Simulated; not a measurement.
# RuEr2, HSE06: a self-consistent calculation at fixed positions

Program: an electronic-structure code (development build), plane waves with its own PAW datasets. The cell is a known structure type with other elements put in, at an estimated volume. It was generated, and needn't be a real material.

## Input

Lengths are in Å, energies in eV and positions fractional. Keys for the starting density, mixing and convergence are left out.

```yaml
crystal:
  lattice:
    - [1.0085636, -3.35853, 0.0]
    - [0.0, 1.8306971, -2.99090467]
    - [6.09625223, 0.0, 0.0]
  atoms:
    - { symbol: Ru, position: [0.0, 0.0, 0.0], spin: 2.0 }
    - { symbol: Er, position: [0.5, 0.75, 0.75], spin: 3.0 }
    - { symbol: Er, position: [0.5, 0.25, 0.25], spin: 3.0 }
kpoints:
  mp_grid: { grid: [4, 4, 2], shift: [0, 0, 0] }
magnetization:
  spin_polarized: true
scf:
  occupations: { method: fermi_dirac }
hamiltonian:
  pseudopotentials: { kind: paw }
  xc: hse06
basis:
  ecutwfc: 420
```

## Result

The hybrid ran on the mesh above. Its free energy and density were then corrected to a 6×6×3 mesh, by adding the change that a PBE run showed between the two meshes.

- Free energy: -30053.9640 eV per cell, -10017.9880 eV per atom (its zero depends on the PAW datasets)
- Valence electrons: 60
- Spin: collinear
- Total spin moment of the cell: about 5.9 μB

Electrons near each atom are the smooth valence density's integral over a sphere (radii in Å: Ru 1.40, Er 1.40). The spheres may overlap, only waves up to 11 Å⁻¹ are summed, and the values aren't ionic charges. The spin moments are the program's own, from other spheres that don't overlap.

| Atom | Electrons | Spin moment, μB |
|---|---|---|
| Ru 1 | 16.02 | -0.02 |
| Er 2 | 20.33 | 2.99 |
| Er 3 | 20.33 | 2.99 |

Long-wave Fourier components of the smooth valence density, as its integral over the cell times exp(-iG·r), in electrons:

| h k l | d, Å | Re | Im |
|---|---|---|---|
| 0 0 1 | 5.750 | 14.0 | 0.00 |
| 1 0 1 | 2.991 | 9.76 | 0.00 |
| 1 -1 0 | 2.991 | 9.76 | 0.00 |
| 0 1 0 | 2.991 | 9.76 | 0.00 |
| 0 0 2 | 2.875 | -18.6 | 0.00 |
| 1 0 0 | 2.865 | -18.4 | 0.00 |
| 1 -1 1 | 2.865 | -18.5 | 0.00 |
| 0 1 1 | 2.865 | -18.5 | 0.00 |
| 1 -1 -1 | 2.483 | 33.0 | 0.00 |
| 0 1 -1 | 2.483 | 33.0 | 0.00 |
| 1 0 2 | 2.483 | 33.0 | 0.00 |
| 0 1 2 | 2.280 | 7.10 | 0.00 |
| 1 0 -1 | 2.280 | 7.10 | 0.00 |
| 1 -1 2 | 2.280 | 7.10 | 0.00 |

This state isn't known to be the ground state. A hybrid can settle in a wrong state on a partly filled d or f shell, so these values are doubtful.
